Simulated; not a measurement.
# GdS, r2SCAN +U: a self-consistent calculation at fixed positions

Program: an electronic-structure code (development build), plane waves with its own PAW datasets. The cell is a known structure type with other elements put in, then strained and with its atoms displaced. It was generated, and needn't be a real material.

## Input

Lengths are in Å, energies in eV and positions fractional. Keys for the starting density, mixing and convergence are left out.

```yaml
crystal:
  lattice:
    - [0.117252, 2.793037, 2.823875]
    - [2.861486, 0.067624, 2.873504]
    - [2.932518, 2.913697, -0.003408]
  atoms:
    - { symbol: Gd, position: [0.981341, 0.011268, 0.981419] }
    - { symbol: S, position: [0.260038, 0.246003, 0.257018] }
kpoints:
  mp_grid: { grid: [6, 6, 5], shift: [0.5, 0.5, 0.5] }
magnetization:
  spin_polarized: false
scf:
  occupations: { method: fermi_dirac }
hamiltonian:
  pseudopotentials: { kind: paw }
  xc: r2scan
  hubbard: { projectors: atomic, sites: [{ species: Gd, l: f, u_eff: 3.37 }] }
basis:
  ecutwfc: 500
```

## Result

- Free energy: -10246.1647 eV per cell, -5123.0824 eV per atom (its zero depends on the PAW datasets)
- Energy extrapolated to zero smearing: -10246.1599 eV per cell
- Valence electrons: 24
- k-points at the start of the run: 90
- Spin: not polarised

Electrons near each atom are the smooth valence density's integral over a sphere (radii in Å: Gd 1.40, S 1.32). The spheres may overlap, only waves up to 11 Å⁻¹ are summed, and the values aren't ionic charges.

| Atom | Electrons |
|---|---|
| Gd 1 | 16.38 |
| S 2 | 5.86 |

Eigenvalues of the Hubbard occupation matrices (for one spin):

- Gd 1 4f: 0.01 0.01 0.01 0.94 0.98 0.98 0.99

Long-wave Fourier components of the smooth valence density, as the integral over the cell of the density times exp(-iG·r), in electrons:

| h k l | d, Å | Re | Im |
|---|---|---|---|
| 0 0 1 | 3.349 | 11.4 | -1.91 |
| 1 1 1 | 3.343 | 11.7 | 5.15 |
| 0 1 0 | 3.238 | 11.4 | -3.92 |
| 1 0 0 | 3.163 | 10.8 | -1.70 |
| 1 1 0 | 2.850 | 7.74 | 0.57 |
| 0 1 1 | 2.833 | 7.71 | 0.51 |
| 1 0 1 | 2.814 | 7.43 | 2.59 |
| 1 1 2 | 2.067 | 7.75 | 1.83 |
| 1 2 1 | 2.027 | 7.72 | 0.56 |
| 0 1 -1 | 2.022 | 7.56 | -1.23 |
| 1 0 -1 | 1.992 | 7.42 | -0.06 |
| 2 1 1 | 1.983 | 7.12 | 1.68 |
| 1 -1 0 | 1.933 | 6.88 | 1.10 |
| 1 2 2 | 1.746 | 5.08 | 0.76 |

This state isn't known to be the ground state. Spin polarisation was switched off, and a magnetic state may lie much lower.
